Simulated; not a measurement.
# SnOYb3, HSE06: a self-consistent calculation at fixed positions

Program: an electronic-structure code (development build), plane waves with its own PAW datasets. The cell matches entry 1535981 of the Crystallography Open Database, at 0.996 times its volume per atom.

## Input

Lengths are in Å, energies in eV and positions fractional. Keys for the starting density, mixing and convergence are left out.

```yaml
crystal:
  lattice:
    - [4.830927, 0.0, 0.0]
    - [0.0, 4.830927, 0.0]
    - [0.0, 0.0, 4.830927]
  atoms:
    - { symbol: Sn, position: [0.0, 0.0, 0.0] }
    - { symbol: O, position: [0.5, 0.5, 0.5] }
    - { symbol: Yb, position: [0.0, 0.5, 0.5], spin: 1.0 }
    - { symbol: Yb, position: [0.5, 0.0, 0.5], spin: 1.0 }
    - { symbol: Yb, position: [0.5, 0.5, 0.0], spin: 1.0 }
kpoints:
  mp_grid: { grid: [2, 2, 2], shift: [0, 0, 0] }
magnetization:
  spin_polarized: true
scf:
  occupations: { method: fermi_dirac }
hamiltonian:
  pseudopotentials: { kind: paw }
  xc: hse06
basis:
  ecutwfc: 420
```

## Result

The hybrid ran on the mesh above. Its free energy and density were then corrected to a 4×4×4 mesh, by adding the change that a PBE run showed between the two meshes.

- Free energy: -47982.4025 eV per cell, -9596.4805 eV per atom (its zero depends on the PAW datasets)
- Valence electrons: 92
- k-points at the start of the run: 4
- Spin: collinear, with every site's spin moment under 0.01 μB

Electrons near each atom are the smooth valence density's integral over a sphere (radii in Å: Sn 1.40, O 0.95, Yb 1.40). The spheres may overlap, only waves up to 11 Å⁻¹ are summed, and the values aren't ionic charges.

| Atom | Electrons |
|---|---|
| Sn 1 | 12.33 |
| O 2 | 5.71 |
| Yb 3 | 22.15 |
| Yb 4 | 22.15 |
| Yb 5 | 22.15 |

Long-wave Fourier components of the smooth valence density, as its integral over the cell times exp(-iG·r), in electrons:

| h k l | d, Å | Re | Im |
|---|---|---|---|
| 0 0 1 | 4.831 | -14.4 | 0.00 |
| 0 1 0 | 4.831 | -14.4 | 0.00 |
| 1 0 0 | 4.831 | -14.4 | 0.00 |
| 0 1 1 | 3.416 | -3.76 | 0.00 |
| 0 1 -1 | 3.416 | -3.76 | 0.00 |
| 1 0 1 | 3.416 | -3.76 | 0.00 |
| 1 0 -1 | 3.416 | -3.76 | 0.00 |
| 1 1 0 | 3.416 | -3.76 | 0.00 |
| 1 -1 0 | 3.416 | -3.76 | 0.00 |
| 1 1 1 | 2.789 | 50.7 | 0.00 |
| 1 1 -1 | 2.789 | 50.7 | 0.00 |
| 1 -1 1 | 2.789 | 50.7 | 0.00 |
| 1 -1 -1 | 2.789 | 50.7 | 0.00 |
| 0 0 2 | 2.416 | 53.4 | 0.00 |

This state isn't known to be the ground state.
